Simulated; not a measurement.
# La2Sn4Si2Li, r2SCAN: a self-consistent calculation at fixed positions

Program: an electronic-structure code (development build), plane waves with its own PAW datasets. The cell is a known structure type with other elements put in, then strained and with its atoms displaced. It was generated, and needn't be a real material.

## Input

Lengths are in Å, energies in eV and positions fractional. Keys for the starting density, mixing and convergence are left out.

```yaml
crystal:
  lattice:
    - [4.41805, 0.005117, 0.02018]
    - [2.196024, -11.281523, 0.028069]
    - [-0.021271, 0.00746, -4.638689]
  atoms:
    - { symbol: La, position: [0.167439, 0.66951, 0.978336] }
    - { symbol: La, position: [0.811534, 0.32319, 0.966189] }
    - { symbol: Sn, position: [0.044817, 0.888852, 0.462206] }
    - { symbol: Sn, position: [0.938018, 0.127687, 0.472233] }
    - { symbol: Sn, position: [0.50507, 0.128638, 0.963619] }
    - { symbol: Sn, position: [0.522973, 0.891312, 0.054382] }
    - { symbol: Si, position: [0.306572, 0.408237, 0.490326] }
    - { symbol: Si, position: [0.704795, 0.55475, 0.48649] }
    - { symbol: Li, position: [0.994631, 0.000521, 0.023181] }
kpoints:
  mp_grid: { grid: [4, 2, 4], shift: [0.0, 0.0, 0.0] }
magnetization:
  spin_polarized: false
scf:
  occupations: { method: fermi_dirac, width: 0.0237 }
  lower_state_search: "off"
hamiltonian:
  pseudopotentials: { kind: paw }
  xc: r2scan
basis:
  ecutwfc: 500
```

## Result

- Free energy: -38168.9416 eV per cell, -4240.9935 eV per atom (its zero depends on the PAW datasets)
- Energy extrapolated to zero smearing: -38168.9385 eV per cell
- Valence electrons: 89
- k-points at the start of the run: 20
- Spin: not polarised

Electrons near each atom are the smooth valence density's integral over a sphere (radii in Å: La 1.40, Sn 1.40, Si 1.40, Li 1.40). The spheres may overlap, only waves up to 11 Å⁻¹ are summed, and the values aren't ionic charges.

| Atom | Electrons |
|---|---|
| La 1 | 8.10 |
| La 2 | 8.25 |
| Sn 3 | 12.42 |
| Sn 4 | 12.39 |
| Sn 5 | 12.47 |
| Sn 6 | 12.43 |
| Si 7 | 2.99 |
| Si 8 | 2.98 |
| Li 9 | 3.53 |

Long-wave Fourier components of the smooth valence density, as its integral over the cell times exp(-iG·r), in electrons:

| h k l | d, Å | Re | Im |
|---|---|---|---|
| 0 1 0 | 11.284 | 26.1 | -3.25 |
| 0 2 0 | 5.642 | 0.22 | 0.03 |
| 0 0 1 | 4.638 | 10.6 | -3.90 |
| 1 0 0 | 4.338 | 5.32 | 3.51 |
| 1 1 0 | 4.334 | 12.4 | 3.08 |
| 0 1 -1 | 4.295 | -4.56 | 5.31 |
| 0 1 1 | 4.285 | 4.70 | -5.27 |
| 1 -1 0 | 3.813 | -10.8 | 0.51 |
| 1 2 0 | 3.806 | -1.46 | -0.60 |
| 0 3 0 | 3.761 | -11.5 | 4.69 |
| 0 2 -1 | 3.589 | -10.9 | 1.63 |
| 0 2 1 | 3.577 | -0.03 | -3.55 |
| 1 1 -1 | 3.182 | -18.0 | 4.07 |
| 1 0 -1 | 3.182 | -25.8 | 2.87 |

This state isn't known to be the ground state.
